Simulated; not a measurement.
# Na2I2O6, a composed functional: a self-consistent calculation at fixed positions

Program: an electronic-structure code (development build), plane waves with its own PAW datasets. The cell is disordered. It was generated, and needn't be a real material.

## Input

Lengths are in Å, energies in eV and positions fractional. Keys for the starting density, mixing and convergence are left out.

```yaml
crystal:
  lattice:
    - [5.446115, 0.154904, 1.512191]
    - [0.162618, 5.870546, 1.782356]
    - [-1.435554, -0.267301, 4.857059]
  atoms:
    - { symbol: Na, position: [0.174106, 0.948171, 0.796253] }
    - { symbol: Na, position: [0.483051, 0.154156, 0.25766] }
    - { symbol: I, position: [0.913963, 0.625155, 0.478153] }
    - { symbol: I, position: [0.948991, 0.356444, 0.047978] }
    - { symbol: O, position: [0.527365, 0.726433, 0.21657] }
    - { symbol: O, position: [0.624303, 0.244412, 0.742776] }
    - { symbol: O, position: [0.499832, 0.576425, 0.914242] }
    - { symbol: O, position: [0.251452, 0.571824, 0.184849] }
    - { symbol: O, position: [0.294268, 0.399872, 0.751568] }
    - { symbol: O, position: [0.72934, 0.84214, 0.800241] }
kpoints:
  mp_grid: { grid: [3, 3, 4], shift: [0.5, 0.5, 0.5] }
magnetization:
  spin_polarized: false
scf:
  occupations: { method: fermi_dirac, width: 0.0187 }
  lower_state_search: "off"
hamiltonian:
  pseudopotentials: { kind: paw }
  xc:
    exchange: { pbe: { weight: 1.0, kappa: 0.737, mu: 0.1536 } }
    correlation: pbe
basis:
  ecutwfc: 420
```

## Result

- Free energy: -21208.3822 eV per cell, -2120.8382 eV per atom (its zero depends on the PAW datasets)
- Energy extrapolated to zero smearing: -21208.3801 eV per cell
- Valence electrons: 88
- k-points at the start of the run: 18
- Spin: not polarised

Electrons near each atom are the smooth valence density's integral over a sphere (radii in Å: Na 1.40, I 1.40, O 0.95). The spheres may overlap, only waves up to 11 Å⁻¹ are summed, and the values aren't ionic charges.

| Atom | Electrons |
|---|---|
| Na 1 | 8.16 |
| Na 2 | 8.18 |
| I 3 | 14.82 |
| I 4 | 14.95 |
| O 5 | 5.28 |
| O 6 | 5.24 |
| O 7 | 5.18 |
| O 8 | 5.32 |
| O 9 | 5.28 |
| O 10 | 5.26 |

Long-wave Fourier components of the smooth valence density, as its integral over the cell times exp(-iG·r), in electrons:

| h k l | d, Å | Re | Im |
|---|---|---|---|
| 0 1 0 | 5.930 | -19.0 | 1.15 |
| 1 0 0 | 5.600 | 4.21 | 3.48 |
| 0 0 1 | 4.942 | 10.7 | 2.23 |
| 1 1 0 | 4.382 | -12.5 | -0.30 |
| 0 1 1 | 4.301 | -2.07 | -4.33 |
| 1 -1 0 | 3.819 | -7.47 | -4.14 |
| 1 0 -1 | 3.797 | -3.27 | -7.15 |
| 1 0 1 | 3.620 | -2.94 | -2.22 |
| 1 1 1 | 3.510 | 9.25 | -5.31 |
| 0 1 -1 | 3.436 | -1.10 | -17.0 |
| 1 -1 -1 | 3.320 | -6.63 | 6.51 |
| 1 1 -1 | 3.088 | 12.4 | -23.1 |
| 0 2 0 | 2.965 | -3.26 | -2.54 |
| 0 2 1 | 2.839 | -16.7 | 22.6 |

This state isn't known to be the ground state.
